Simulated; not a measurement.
# Sb2La2Mn2F2, PBE with spin-orbit coupling: a self-consistent calculation at fixed positions

Program: an electronic-structure code (development build), plane waves with its own PAW datasets. The cell is a known structure type with other elements put in, at an estimated volume. It was generated, and needn't be a real material.

## Input

Lengths are in Å, energies in eV and positions fractional. Keys for the starting density, mixing and convergence are left out.

```yaml
crystal:
  lattice:
    - [4.360531, 0.0, 0.0]
    - [0.0, 4.360531, 0.0]
    - [0.0, 0.0, 9.541699]
  atoms:
    - { symbol: Sb, position: [0.0, 0.5, 0.31903] }
    - { symbol: Sb, position: [0.5, 0.0, 0.68097] }
    - { symbol: La, position: [0.5, 0.0, 0.13954] }
    - { symbol: La, position: [0.0, 0.5, 0.86046] }
    - { symbol: Mn, position: [0.0, 0.0, 0.5], spin: 4.5, spin_axis: [0.0, 0.0, 1.0] }
    - { symbol: Mn, position: [0.5, 0.5, 0.5], spin: 4.5, spin_axis: [0.0, 0.0, 1.0] }
    - { symbol: F, position: [0.5, 0.5, 0.0] }
    - { symbol: F, position: [0.0, 0.0, 0.0] }
kpoints:
  mp_grid: { grid: [4, 4, 2], shift: [0.5, 0.5, 0.0] }
magnetization:
  noncollinear: true
  spin_orbit: true
scf:
  occupations: { method: gaussian, width: 0.0538 }
hamiltonian:
  pseudopotentials: { kind: paw_fr }
  xc: pbe
basis:
  ecutwfc: 420
```

## Result

- Free energy: -34906.2832 eV per cell, -4363.2854 eV per atom (its zero depends on the PAW datasets)
- Energy extrapolated to zero smearing: -34906.2797 eV per cell
- Valence electrons: 96
- k-points at the start of the run: 6
- Spin: spinor wavefunctions
- Total spin moment of the cell: about (0.0, 0.0, 8.0) μB

Electrons near each atom are the smooth valence density's integral over a sphere (radii in Å: Sb 1.40, La 1.40, Mn 1.40, F 0.96). The spheres may overlap, only waves up to 11 Å⁻¹ are summed, and the values aren't ionic charges. The spin moments are the program's own, under a smooth weight round each atom that overlaps its neighbours', so an atom can show some of a neighbour's spin and they needn't add up to the total.

| Atom | Electrons | Spin moment (x, y, z), μB |
|---|---|---|
| Sb 1 | 13.24 | 0.00, 0.00, 0.01 |
| Sb 2 | 13.24 | 0.00, 0.00, 0.01 |
| La 3 | 8.12 | 0.00, 0.00, 0.02 |
| La 4 | 8.12 | 0.00, 0.00, 0.02 |
| Mn 5 | 14.06 | 0.00, 0.00, 3.49 |
| Mn 6 | 14.06 | 0.00, 0.00, 3.49 |
| F 7 | 6.72 | 0.00, 0.00, 0.01 |
| F 8 | 6.72 | 0.00, 0.00, 0.01 |

Long-wave Fourier components of the smooth valence density, as its integral over the cell times exp(-iG·r), in electrons:

| h k l | d, Å | Re | Im |
|---|---|---|---|
| 0 0 1 | 9.542 | -14.6 | 0.00 |
| 0 0 2 | 4.771 | 19.9 | 0.00 |
| 0 1 1 | 3.966 | 0.00 | 10.7 |
| 0 1 -1 | 3.966 | 0.00 | -10.7 |
| 1 0 1 | 3.966 | 0.00 | -10.7 |
| 1 0 -1 | 3.966 | 0.00 | 10.7 |
| 0 1 2 | 3.219 | 0.00 | -23.0 |
| 0 1 -2 | 3.219 | 0.00 | 23.0 |
| 1 0 2 | 3.219 | 0.00 | 23.0 |
| 1 0 -2 | 3.219 | 0.00 | -23.0 |
| 0 0 3 | 3.181 | 0.04 | 0.00 |
| 1 1 0 | 3.083 | 5.52 | 0.00 |
| 1 -1 0 | 3.083 | 5.52 | 0.00 |
| 1 1 1 | 2.934 | -7.22 | 0.00 |

A later search on this cell and these settings reached a state 13 meV per atom lower, so the state above isn't the ground state.
